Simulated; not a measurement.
# In4Au2Ca2, RPBE: a self-consistent calculation at fixed positions

Program: an electronic-structure code (development build), plane waves with its own PAW datasets. The cell is strained, with displaced atoms. It was generated, and needn't be a real material.

## Input

Lengths are in Å, energies in eV and positions fractional. Keys for the starting density, mixing and convergence are left out.

```yaml
crystal:
  lattice:
    - [4.482948, 0.068312, 0.049035]
    - [2.161029, -5.197795, 0.032831]
    - [-0.08163, 0.011752, -8.126699]
  atoms:
    - { symbol: In, position: [0.296531, 0.278361, 0.930121] }
    - { symbol: In, position: [0.585732, 0.72509, 0.421485] }
    - { symbol: In, position: [0.609009, 0.672239, 0.073708] }
    - { symbol: In, position: [0.314482, 0.287665, 0.568861] }
    - { symbol: Au, position: [0.780107, 0.405916, 0.777689] }
    - { symbol: Au, position: [0.231195, 0.580849, 0.256904] }
    - { symbol: Ca, position: [0.0821, 0.837724, 0.756908] }
    - { symbol: Ca, position: [0.850765, 0.172639, 0.281598] }
kpoints:
  mp_grid: { grid: [4, 4, 3], shift: [0.0, 0.0, 0.0] }
magnetization:
  spin_polarized: false
scf:
  occupations: { method: gaussian, width: 0.012 }
  lower_state_search: "off"
hamiltonian:
  pseudopotentials: { kind: paw }
  xc: rpbe
basis:
  ecutwfc: 420
```

## Result

- Free energy: -52395.8183 eV per cell, -6549.4773 eV per atom (its zero depends on the PAW datasets)
- Energy extrapolated to zero smearing: -52395.8180 eV per cell
- Valence electrons: 110
- k-points at the start of the run: 26
- Spin: not polarised

Electrons near each atom are the smooth valence density's integral over a sphere (radii in Å: In 1.40, Au 1.40, Ca 1.40). The spheres may overlap, only waves up to 11 Å⁻¹ are summed, and the values aren't ionic charges.

| Atom | Electrons |
|---|---|
| In 1 | 11.62 |
| In 2 | 11.65 |
| In 3 | 11.64 |
| In 4 | 11.51 |
| Au 5 | 18.03 |
| Au 6 | 18.12 |
| Ca 7 | 8.43 |
| Ca 8 | 8.47 |

Long-wave Fourier components of the smooth valence density, as its integral over the cell times exp(-iG·r), in electrons:

| h k l | d, Å | Re | Im |
|---|---|---|---|
| 0 0 1 | 8.125 | 1.04 | -0.98 |
| 0 1 0 | 5.230 | -30.6 | -2.32 |
| 0 1 -1 | 4.405 | -24.0 | -3.47 |
| 0 1 1 | 4.391 | 15.3 | 1.29 |
| 1 0 0 | 4.165 | -7.42 | -4.94 |
| 1 1 0 | 4.074 | 2.73 | -5.71 |
| 0 0 2 | 4.063 | -18.3 | 9.89 |
| 1 0 -1 | 3.734 | 8.18 | -4.53 |
| 1 0 1 | 3.679 | -5.59 | 9.38 |
| 1 1 -1 | 3.672 | -8.98 | 0.41 |
| 1 1 1 | 3.612 | 9.55 | -8.58 |
| 0 1 -2 | 3.214 | 7.23 | -0.35 |
| 0 1 2 | 3.203 | 12.4 | -1.97 |
| 1 0 -2 | 2.935 | -17.9 | -7.03 |

This state isn't known to be the ground state.
